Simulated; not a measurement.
# Zr4Os4, PBE: a self-consistent calculation at fixed positions

Program: an electronic-structure code (development build), plane waves with its own PAW datasets. The cell is strained, with displaced atoms. It was generated, and needn't be a real material.

## Input

Lengths are in Å, energies in eV and positions fractional. Keys for the starting density, mixing and convergence are left out.

```yaml
crystal:
  lattice:
    - [3.281141, 3.292663, -3.24716]
    - [-3.273816, 3.258979, 3.2208]
    - [3.279352, -0.009517, 3.235854]
  atoms:
    - { symbol: Zr, position: [0.232224, 0.242662, 0.505932] }
    - { symbol: Zr, position: [0.737094, 0.754459, 0.491448] }
    - { symbol: Zr, position: [0.517089, 0.97987, 0.005493] }
    - { symbol: Zr, position: [0.999409, 0.523083, 0.014946] }
    - { symbol: Os, position: [0.002601, 0.005159, 0.009379] }
    - { symbol: Os, position: [0.502115, 0.497803, 0.000449] }
    - { symbol: Os, position: [0.765764, 0.251158, 0.500329] }
    - { symbol: Os, position: [0.269583, 0.773443, 0.503235] }
kpoints:
  mp_grid: { grid: [4, 4, 4], shift: [0.5, 0.0, 0.5] }
magnetization:
  spin_polarized: false
scf:
  occupations: { method: fermi_dirac }
  lower_state_search: "off"
hamiltonian:
  pseudopotentials: { kind: paw }
  xc: pbe
basis:
  ecutwfc: 420
```

## Result

- Free energy: -62277.1714 eV per cell, -7784.6464 eV per atom (its zero depends on the PAW datasets)
- Energy extrapolated to zero smearing: -62277.1340 eV per cell
- Valence electrons: 112
- k-points at the start of the run: 32
- Spin: not polarised

Electrons near each atom are the smooth valence density's integral over a sphere (radii in Å: Zr 1.40, Os 1.40). The spheres may overlap, only waves up to 11 Å⁻¹ are summed, and the values aren't ionic charges.

| Atom | Electrons |
|---|---|
| Zr 1 | 10.31 |
| Zr 2 | 10.34 |
| Zr 3 | 10.35 |
| Zr 4 | 10.27 |
| Os 5 | 14.95 |
| Os 6 | 14.90 |
| Os 7 | 14.91 |
| Os 8 | 14.95 |

Long-wave Fourier components of the smooth valence density, as its integral over the cell times exp(-iG·r), in electrons:

| h k l | d, Å | Re | Im |
|---|---|---|---|
| 1 0 0 | 5.357 | 0.02 | 1.08 |
| 0 1 0 | 5.320 | 2.58 | 1.79 |
| 0 0 1 | 4.607 | -0.05 | -1.76 |
| 1 -1 0 | 4.604 | 0.31 | 2.96 |
| 0 1 -1 | 3.502 | -2.53 | 1.69 |
| 1 0 1 | 3.500 | 0.86 | -0.26 |
| 1 0 -1 | 3.485 | -0.83 | 1.68 |
| 0 1 1 | 3.463 | -1.40 | 1.38 |
| 1 -1 1 | 3.278 | 13.8 | -1.50 |
| 1 1 0 | 3.276 | 13.2 | -4.83 |
| 1 -1 -1 | 3.235 | 13.6 | -1.26 |
| 2 -1 0 | 2.787 | -1.09 | -2.21 |
| 1 -2 0 | 2.772 | -1.39 | 4.16 |
| 2 0 0 | 2.678 | 0.48 | 0.04 |

This state isn't known to be the ground state.
